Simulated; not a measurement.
# CuO2Li, r2SCAN with spin-orbit coupling: a self-consistent calculation at fixed positions

Program: an electronic-structure code (development build), plane waves with its own PAW datasets. The cell is a crystal's, with a point defect. It was generated, and needn't be a real material.

## Input

Lengths are in Å, energies in eV and positions fractional. Keys for the starting density, mixing and convergence are left out.

```yaml
crystal:
  lattice:
    - [2.868533, -0.017574, 0.02496]
    - [-1.449485, 2.540466, -0.008287]
    - [-1.396018, 0.861083, 4.963578]
  atoms:
    - { symbol: Cu, position: [0.519702, 0.484328, 0.529093], spin: 1, spin_axis: [-0.26705, 0.16472, 0.9495] }
    - { symbol: O, position: [0.203717, 0.723978, 0.732898] }
    - { symbol: O, position: [0.724979, 0.217432, 0.294286] }
    - { symbol: Li, position: [0.009824, 0.032386, 0.006685] }
kpoints:
  mp_grid: { grid: [7, 7, 4], shift: [0.0, 0.5, 0.5] }
magnetization:
  noncollinear: true
  spin_orbit: true
scf:
  occupations: { method: gaussian, width: 0.0229 }
hamiltonian:
  pseudopotentials: { kind: paw_fr }
  xc: r2scan
basis:
  ecutwfc: 500
```

## Result

- Free energy: -7971.3675 eV per cell, -1992.8419 eV per atom (its zero depends on the PAW datasets)
- Energy extrapolated to zero smearing: -7971.3675 eV per cell
- Valence electrons: 34
- k-points at the start of the run: 196
- Spin: spinor wavefunctions
- Total spin moment of the cell: about (-0.5, 0.3, 1.9) μB

Electrons near each atom are the smooth valence density's integral over a sphere (radii in Å: Cu 1.40, O 0.95, Li 1.40). The spheres may overlap, only waves up to 11 Å⁻¹ are summed, and the values aren't ionic charges. The spin moments are the program's own, under a smooth weight round each atom that overlaps its neighbours', so an atom can show some of a neighbour's spin and they needn't add up to the total.

| Atom | Electrons | Spin moment (x, y, z), μB |
|---|---|---|
| Cu 1 | 19.31 | -0.28, 0.17, 1.01 |
| O 2 | 5.73 | -0.14, 0.09, 0.51 |
| O 3 | 5.64 | -0.16, 0.10, 0.55 |
| Li 4 | 3.10 | -0.02, 0.01, 0.07 |

Long-wave Fourier components of the smooth valence density, as its integral over the cell times exp(-iG·r), in electrons:

| h k l | d, Å | Re | Im |
|---|---|---|---|
| 0 0 1 | 4.974 | -16.3 | 3.13 |
| 0 1 0 | 2.494 | -11.2 | -1.59 |
| 0 0 2 | 2.487 | 6.77 | -3.59 |
| 1 -1 -1 | 2.469 | -10.6 | 0.94 |
| 1 0 0 | 2.456 | -10.7 | 1.56 |
| 0 1 1 | 2.400 | 7.00 | -2.23 |
| 1 -1 0 | 2.388 | 6.64 | -2.88 |
| 1 0 -1 | 2.344 | 7.32 | -1.52 |
| 0 1 -1 | 2.091 | 18.8 | 4.67 |
| 1 0 1 | 2.083 | 18.8 | -2.84 |
| 1 -1 -2 | 2.069 | 18.9 | 3.26 |
| 0 1 2 | 1.934 | -7.20 | 2.51 |
| 1 -1 1 | 1.933 | -7.11 | 4.41 |
| 1 0 -2 | 1.893 | -7.48 | -1.88 |

This state isn't known to be the ground state.
